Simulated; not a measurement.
# F4Ni2, PBE: a self-consistent calculation at fixed positions

Program: an electronic-structure code (development build), plane waves with its own PAW datasets. The cell matches entry 2100984 of the Crystallography Open Database, at 0.999 times its volume per atom.

## Input

Lengths are in Å, energies in eV and positions fractional. Keys for the starting density, mixing and convergence are left out.

```yaml
crystal:
  lattice:
    - [4.64819113, 0.0, 0.0]
    - [0.0, 4.64819113, 0.0]
    - [0.0, 0.0, 3.08259935]
  atoms:
    - { symbol: F, position: [0.30369, 0.30369, 0.0] }
    - { symbol: F, position: [0.19631, 0.80369, 0.5] }
    - { symbol: F, position: [0.69631, 0.69631, 0.0] }
    - { symbol: F, position: [0.80369, 0.19631, 0.5] }
    - { symbol: Ni, position: [0.0, 0.0, 0.0] }
    - { symbol: Ni, position: [0.5, 0.5, 0.5] }
kpoints:
  mp_grid: { grid: [4, 4, 6], shift: [0.5, 0.5, 0.0] }
magnetization:
  spin_polarized: false
scf:
  occupations: { method: methfessel_paxton, width: 0.0124 }
  lower_state_search: "off"
hamiltonian:
  pseudopotentials: { kind: paw }
  xc: pbe
basis:
  ecutwfc: 420
```

## Result

- Free energy: -14910.4972 eV per cell, -2485.0829 eV per atom (its zero depends on the PAW datasets)
- Energy extrapolated to zero smearing: -14910.4971 eV per cell
- Valence electrons: 64
- k-points at the start of the run: 12
- Spin: not polarised

Electrons near each atom are the smooth valence density's integral over a sphere (radii in Å: F 0.96, Ni 1.38). The spheres may overlap, only waves up to 11 Å⁻¹ are summed, and the values aren't ionic charges.

| Atom | Electrons |
|---|---|
| F 1 | 6.69 |
| F 2 | 6.69 |
| F 3 | 6.69 |
| F 4 | 6.69 |
| Ni 5 | 17.71 |
| Ni 6 | 17.71 |

Long-wave Fourier components of the smooth valence density, as its integral over the cell times exp(-iG·r), in electrons:

| h k l | d, Å | Re | Im |
|---|---|---|---|
| 1 1 0 | 3.287 | 30.4 | 0.00 |
| 1 -1 0 | 3.287 | 30.4 | 0.00 |
| 0 1 1 | 2.569 | 18.4 | 0.00 |
| 0 1 -1 | 2.569 | 18.4 | 0.00 |
| 1 0 1 | 2.569 | 18.4 | 0.00 |
| 1 0 -1 | 2.569 | 18.4 | 0.00 |
| 0 2 0 | 2.324 | 9.23 | 0.00 |
| 2 0 0 | 2.324 | 9.23 | 0.00 |
| 1 1 1 | 2.248 | -15.9 | 0.00 |
| 1 1 -1 | 2.248 | -15.9 | 0.00 |
| 1 -1 1 | 2.248 | 15.9 | 0.00 |
| 1 -1 -1 | 2.248 | 15.9 | 0.00 |
| 1 2 0 | 2.079 | 9.76 | 0.00 |
| 1 -2 0 | 2.079 | -9.76 | 0.00 |

This state isn't known to be the ground state.
